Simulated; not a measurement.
# Ba3Zr2S7, PBE: a self-consistent calculation at fixed positions

Program: an electronic-structure code (development build), plane waves with its own PAW datasets. The cell is disordered. It was generated, and needn't be a real material.

## Input

Lengths are in Å, energies in eV and positions fractional. Keys for the starting density, mixing and convergence are left out.

```yaml
crystal:
  lattice:
    - [6.840338, 0.191788, -0.322311]
    - [0.345546, 7.908521, -0.268316]
    - [-0.360273, -0.07188, 6.039872]
  atoms:
    - { symbol: Ba, position: [0.80282, 0.375987, 0.081043] }
    - { symbol: Ba, position: [0.104341, 0.228171, 0.608657] }
    - { symbol: Ba, position: [0.204075, 0.64369, 0.368511] }
    - { symbol: Zr, position: [0.539009, 0.972749, 0.760127] }
    - { symbol: Zr, position: [0.702625, 0.591516, 0.582672] }
    - { symbol: S, position: [0.882898, 0.899196, 0.538656] }
    - { symbol: S, position: [0.438775, 0.178953, 0.159622] }
    - { symbol: S, position: [0.57762, 0.746348, 0.166515] }
    - { symbol: S, position: [0.161518, 0.860918, 0.817765] }
    - { symbol: S, position: [0.359965, 0.467714, 0.924508] }
    - { symbol: S, position: [0.781712, 0.997943, 0.172345] }
    - { symbol: S, position: [0.893865, 0.742495, 0.97638] }
kpoints:
  mp_grid: { grid: [3, 3, 3], shift: [0.5, 0.5, 0.0] }
magnetization:
  spin_polarized: false
scf:
  occupations: { method: fermi_dirac }
  lower_state_search: "off"
hamiltonian:
  pseudopotentials: { kind: paw }
  xc: pbe
basis:
  ecutwfc: 420
```

## Result

- Free energy: -32533.5380 eV per cell, -2711.1282 eV per atom (its zero depends on the PAW datasets)
- Energy extrapolated to zero smearing: -32533.3498 eV per cell
- Valence electrons: 96
- k-points at the start of the run: 14
- Spin: not polarised

Electrons near each atom are the smooth valence density's integral over a sphere (radii in Å: Ba 1.40, Zr 1.40, S 1.32). The spheres may overlap, only waves up to 11 Å⁻¹ are summed, and the values aren't ionic charges.

| Atom | Electrons |
|---|---|
| Ba 1 | 7.44 |
| Ba 2 | 7.39 |
| Ba 3 | 7.40 |
| Zr 4 | 9.75 |
| Zr 5 | 9.85 |
| S 6 | 5.32 |
| S 7 | 5.09 |
| S 8 | 5.20 |
| S 9 | 5.24 |
| S 10 | 5.15 |
| S 11 | 5.29 |
| S 12 | 5.31 |

Long-wave Fourier components of the smooth valence density, as its integral over the cell times exp(-iG·r), in electrons:

| h k l | d, Å | Re | Im |
|---|---|---|---|
| 0 1 0 | 7.893 | 1.35 | 12.2 |
| 1 0 0 | 6.795 | -3.06 | 11.0 |
| 0 0 1 | 6.011 | 1.99 | 6.11 |
| 1 1 0 | 5.333 | -8.09 | 0.38 |
| 1 -1 0 | 4.984 | 3.45 | 0.92 |
| 0 1 -1 | 4.879 | 3.63 | -10.5 |
| 1 0 -1 | 4.754 | -9.37 | 2.87 |
| 0 1 1 | 4.691 | -0.36 | 2.31 |
| 1 0 1 | 4.287 | -3.66 | 1.05 |
| 1 1 -1 | 4.224 | -5.89 | 13.4 |
| 0 2 0 | 3.946 | 2.07 | -0.52 |
| 1 -1 -1 | 3.935 | -9.73 | -6.44 |
| 1 1 1 | 3.790 | 7.75 | 0.25 |
| 1 -1 1 | 3.745 | -4.39 | 0.30 |

This state isn't known to be the ground state.
